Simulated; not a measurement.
# Ge2La, r2SCAN: a self-consistent calculation at fixed positions

Program: an electronic-structure code (development build), plane waves with its own PAW datasets. The cell is a known structure type with other elements put in, at an estimated volume. It was generated, and needn't be a real material.

## Input

Lengths are in Å, energies in eV and positions fractional. Keys for the starting density, mixing and convergence are left out.

```yaml
crystal:
  lattice:
    - [4.291706, 0.0, 0.0]
    - [-2.145853, 3.716726, 0.0]
    - [0.0, 0.0, 4.387077]
  atoms:
    - { symbol: Ge, position: [0.3333, 0.6667, 0.5] }
    - { symbol: Ge, position: [0.6666, 0.3333, 0.5] }
    - { symbol: La, position: [0.0, 0.0, 0.0] }
kpoints:
  mp_grid: { grid: [5, 5, 4], shift: [0.0, 0.0, 0.5] }
magnetization:
  spin_polarized: false
scf:
  occupations: { method: fermi_dirac }
  lower_state_search: "off"
hamiltonian:
  pseudopotentials: { kind: paw }
  xc: r2scan
basis:
  ecutwfc: 500
```

## Result

- Free energy: -14872.5738 eV per cell, -4957.5246 eV per atom (its zero depends on the PAW datasets)
- Energy extrapolated to zero smearing: -14872.5436 eV per cell
- Valence electrons: 39
- k-points at the start of the run: 18
- Spin: not polarised

Electrons near each atom are the smooth valence density's integral over a sphere (radii in Å: Ge 1.40, La 1.40). The spheres may overlap, only waves up to 11 Å⁻¹ are summed, and the values aren't ionic charges.

| Atom | Electrons |
|---|---|
| Ge 1 | 13.16 |
| Ge 2 | 13.16 |
| La 3 | 8.23 |

Long-wave Fourier components of the smooth valence density, as its integral over the cell times exp(-iG·r), in electrons:

| h k l | d, Å | Re | Im |
|---|---|---|---|
| 0 0 1 | 4.387 | -16.5 | 0.00 |
| 1 0 0 | 3.717 | -5.44 | 0.00 |
| 1 -1 0 | 3.717 | -5.44 | 0.00 |
| 0 1 0 | 3.717 | -5.43 | 0.00 |
| 1 0 1 | 2.836 | 12.9 | 0.00 |
| 1 0 -1 | 2.836 | 12.9 | 0.00 |
| 1 -1 1 | 2.836 | 12.9 | 0.00 |
| 1 -1 -1 | 2.836 | 12.9 | 0.00 |
| 0 1 1 | 2.836 | 12.9 | 0.00 |
| 0 1 -1 | 2.836 | 12.9 | 0.00 |
| 0 0 2 | 2.193 | 17.4 | 0.00 |
| 2 -1 0 | 2.146 | 17.3 | 0.01 |
| 1 1 0 | 2.146 | 17.3 | 0.00 |
| 1 -2 0 | 2.146 | 17.3 | 0.00 |

This state isn't known to be the ground state.
